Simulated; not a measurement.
# CaPd5, PBE: a self-consistent calculation at fixed positions

Program: an electronic-structure code (development build), plane waves with its own PAW datasets. The cell is strained, with displaced atoms. It was generated, and needn't be a real material.

## Input

Lengths are in Å, energies in eV and positions fractional. Keys for the starting density, mixing and convergence are left out.

```yaml
crystal:
  lattice:
    - [2.499141, 4.610291, 0.01452]
    - [-2.489503, 4.604726, -0.019135]
    - [0.02762, -0.002187, 4.413369]
  atoms:
    - { symbol: Ca, position: [0.98724, 0.997182, 0.012211] }
    - { symbol: Pd, position: [0.484912, 0.509748, 0.501773] }
    - { symbol: Pd, position: [0.500409, 0.002723, 0.483107] }
    - { symbol: Pd, position: [0.006279, 0.494177, 0.493379] }
    - { symbol: Pd, position: [0.344902, 0.344784, 0.012503] }
    - { symbol: Pd, position: [0.671974, 0.66822, 0.981095] }
kpoints:
  mp_grid: { grid: [4, 4, 4], shift: [0.0, 0.5, 0.0] }
magnetization:
  spin_polarized: false
scf:
  occupations: { method: fermi_dirac }
  lower_state_search: "off"
hamiltonian:
  pseudopotentials: { kind: paw }
  xc: pbe
basis:
  ecutwfc: 420
```

## Result

- Free energy: -36682.8368 eV per cell, -6113.8061 eV per atom (its zero depends on the PAW datasets)
- Energy extrapolated to zero smearing: -36682.7649 eV per cell
- Valence electrons: 100
- k-points at the start of the run: 32
- Spin: not polarised

Electrons near each atom are the smooth valence density's integral over a sphere (radii in Å: Ca 1.40, Pd 1.40). The spheres may overlap, only waves up to 11 Å⁻¹ are summed, and the values aren't ionic charges.

| Atom | Electrons |
|---|---|
| Ca 1 | 8.51 |
| Pd 2 | 17.49 |
| Pd 3 | 17.55 |
| Pd 4 | 17.56 |
| Pd 5 | 17.48 |
| Pd 6 | 17.42 |

Long-wave Fourier components of the smooth valence density, as its integral over the cell times exp(-iG·r), in electrons:

| h k l | d, Å | Re | Im |
|---|---|---|---|
| 1 1 0 | 4.607 | -20.8 | 2.83 |
| 0 0 1 | 4.413 | -7.25 | -1.97 |
| 1 0 0 | 4.391 | -22.3 | -0.52 |
| 0 1 0 | 4.383 | -22.5 | 0.87 |
| 1 1 -1 | 3.189 | 4.74 | -0.08 |
| 1 1 1 | 3.185 | 9.11 | 2.03 |
| 1 0 1 | 3.130 | 3.27 | 2.72 |
| 0 1 -1 | 3.128 | 7.27 | 2.01 |
| 1 0 -1 | 3.096 | 7.23 | 2.59 |
| 0 1 1 | 3.091 | 3.10 | -1.02 |
| 2 1 0 | 2.618 | 14.9 | -3.25 |
| 1 2 0 | 2.613 | 14.8 | -1.19 |
| 1 -1 0 | 2.494 | 14.2 | 2.17 |
| 2 2 0 | 2.304 | 20.7 | 3.00 |

This state isn't known to be the ground state.
